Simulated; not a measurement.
# Rh2Zr6, a composed functional: a self-consistent calculation at fixed positions

Program: an electronic-structure code (development build), plane waves with its own PAW datasets. The cell is a known structure type with other elements put in, at an estimated volume. It was generated, and needn't be a real material.

## Input

Lengths are in Å, energies in eV and positions fractional. Keys for the starting density, mixing and convergence are left out.

```yaml
crystal:
  lattice:
    - [3.39639453, 0.0, 0.0]
    - [1.69819777, -5.60747715, 0.0]
    - [0.0, 0.0, -9.02534932]
  atoms:
    - { symbol: Rh, position: [0.761, 0.478, 0.75] }
    - { symbol: Rh, position: [0.239, 0.522, 0.25] }
    - { symbol: Zr, position: [0.4307, 0.1386, 0.75] }
    - { symbol: Zr, position: [0.5693, 0.8614, 0.25] }
    - { symbol: Zr, position: [0.1373, 0.7254, 0.9419] }
    - { symbol: Zr, position: [0.8627, 0.2746, 0.4419] }
    - { symbol: Zr, position: [0.8627, 0.2746, 0.0581] }
    - { symbol: Zr, position: [0.1373, 0.7254, 0.5581] }
kpoints:
  mp_grid: { grid: [6, 3, 2], shift: [0.5, 0.5, 0.5] }
magnetization:
  spin_polarized: false
scf:
  occupations: { method: fermi_dirac }
  lower_state_search: "off"
hamiltonian:
  pseudopotentials: { kind: paw }
  xc: { exchange: { rpw86: 0.89, slater: 0.11 }, correlation: pbesol }
basis:
  ecutwfc: 420
```

## Result

- Free energy: -38122.8750 eV per cell, -4765.3594 eV per atom (its zero depends on the PAW datasets)
- Energy extrapolated to zero smearing: -38122.7040 eV per cell
- Valence electrons: 106
- k-points at the start of the run: 9
- Spin: not polarised

Electrons near each atom are the smooth valence density's integral over a sphere (radii in Å: Rh 1.40, Zr 1.40). The spheres may overlap, only waves up to 11 Å⁻¹ are summed, and the values aren't ionic charges.

| Atom | Electrons |
|---|---|
| Rh 1 | 16.53 |
| Rh 2 | 16.53 |
| Zr 3 | 10.13 |
| Zr 4 | 10.13 |
| Zr 5 | 10.01 |
| Zr 6 | 10.01 |
| Zr 7 | 10.01 |
| Zr 8 | 10.01 |

Long-wave Fourier components of the smooth valence density, as the integral over the cell of the density times exp(-iG·r), in electrons:

| h k l | d, Å | Re | Im |
|---|---|---|---|
| 0 1 0 | 5.607 | -22.8 | 0.00 |
| 0 1 1 | 4.763 | 4.96 | 0.00 |
| 0 1 -1 | 4.763 | -4.96 | 0.00 |
| 0 0 2 | 4.513 | -19.1 | 0.00 |
| 0 1 2 | 3.516 | 11.7 | 0.00 |
| 0 1 -2 | 3.516 | 11.7 | 0.00 |
| 1 0 0 | 3.251 | 6.66 | 0.00 |
| 1 1 0 | 3.251 | 6.66 | 0.00 |
| 1 0 1 | 3.058 | -10.2 | 0.00 |
| 1 0 -1 | 3.058 | 10.2 | 0.00 |
| 1 1 1 | 3.058 | 10.2 | 0.00 |
| 1 1 -1 | 3.058 | -10.2 | 0.00 |
| 0 2 0 | 2.804 | -2.97 | 0.00 |
| 0 2 1 | 2.678 | 7.02 | 0.00 |

This state isn't known to be the ground state.
